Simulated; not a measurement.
# In2Ge4Pr4, a composed functional: a self-consistent calculation at fixed positions

Program: an electronic-structure code (development build), plane waves with its own PAW datasets. The cell is strained, with displaced atoms. It was generated, and needn't be a real material.

## Input

Lengths are in Å, energies in eV and positions fractional. Keys for the starting density, mixing and convergence are left out.

```yaml
crystal:
  lattice:
    - [7.368308, 0.083461, 0.050511]
    - [0.083461, 7.298176, -0.002813]
    - [0.029151, -0.001624, 4.249294]
  atoms:
    - { symbol: In, position: [0.987873, 0.996806, 0.017596] }
    - { symbol: In, position: [0.486139, 0.520116, 0.008005] }
    - { symbol: Ge, position: [0.381492, 0.888991, 0.00143] }
    - { symbol: Ge, position: [0.133487, 0.357476, 0.9845] }
    - { symbol: Ge, position: [0.625521, 0.087793, 0.982159] }
    - { symbol: Ge, position: [0.89108, 0.622365, 0.040558] }
    - { symbol: Pr, position: [0.174771, 0.668174, 0.502741] }
    - { symbol: Pr, position: [0.346044, 0.204602, 0.527652] }
    - { symbol: Pr, position: [0.814552, 0.33377, 0.522133] }
    - { symbol: Pr, position: [0.665535, 0.818158, 0.488325] }
kpoints:
  mp_grid: { grid: [3, 3, 4], shift: [0.5, 0.0, 0.0] }
magnetization:
  spin_polarized: false
scf:
  occupations: { method: fermi_dirac }
  lower_state_search: "off"
hamiltonian:
  pseudopotentials: { kind: paw }
  xc:
    exchange: { pbe: { weight: 1.0, kappa: 0.747, mu: 0.1817 } }
    correlation: pbe
basis:
  ecutwfc: 420
```

## Result

- Free energy: -55813.4122 eV per cell, -5581.3412 eV per atom (its zero depends on the PAW datasets)
- Energy extrapolated to zero smearing: -55812.5984 eV per cell
- Valence electrons: 134
- k-points at the start of the run: 19
- Spin: not polarised

Electrons near each atom are the smooth valence density's integral over a sphere (radii in Å: In 1.40, Ge 1.40, Pr 1.40). The spheres may overlap, only waves up to 11 Å⁻¹ are summed, and the values aren't ionic charges.

| Atom | Electrons |
|---|---|
| In 1 | 11.47 |
| In 2 | 11.56 |
| Ge 3 | 13.18 |
| Ge 4 | 13.15 |
| Ge 5 | 13.25 |
| Ge 6 | 13.13 |
| Pr 7 | 10.50 |
| Pr 8 | 10.55 |
| Pr 9 | 10.46 |
| Pr 10 | 10.51 |

Long-wave Fourier components of the smooth valence density, as its integral over the cell times exp(-iG·r), in electrons:

| h k l | d, Å | Re | Im |
|---|---|---|---|
| 1 0 0 | 7.366 | -2.45 | -0.42 |
| 0 1 0 | 7.297 | 0.37 | 1.66 |
| 1 1 0 | 5.244 | -15.2 | 3.07 |
| 1 -1 0 | 5.126 | -9.95 | 4.69 |
| 0 0 1 | 4.249 | 31.6 | -0.02 |
| 1 0 1 | 3.703 | 3.61 | -4.41 |
| 2 0 0 | 3.683 | 4.13 | 2.50 |
| 0 1 -1 | 3.673 | -0.62 | 0.34 |
| 0 1 1 | 3.670 | 11.3 | 2.90 |
| 1 0 -1 | 3.659 | -1.04 | 1.04 |
| 0 2 0 | 3.648 | 4.23 | 0.51 |
| 2 1 0 | 3.319 | -5.91 | 1.60 |
| 1 1 1 | 3.316 | -3.00 | -1.08 |
| 1 2 0 | 3.299 | 7.12 | 4.11 |

This state isn't known to be the ground state.
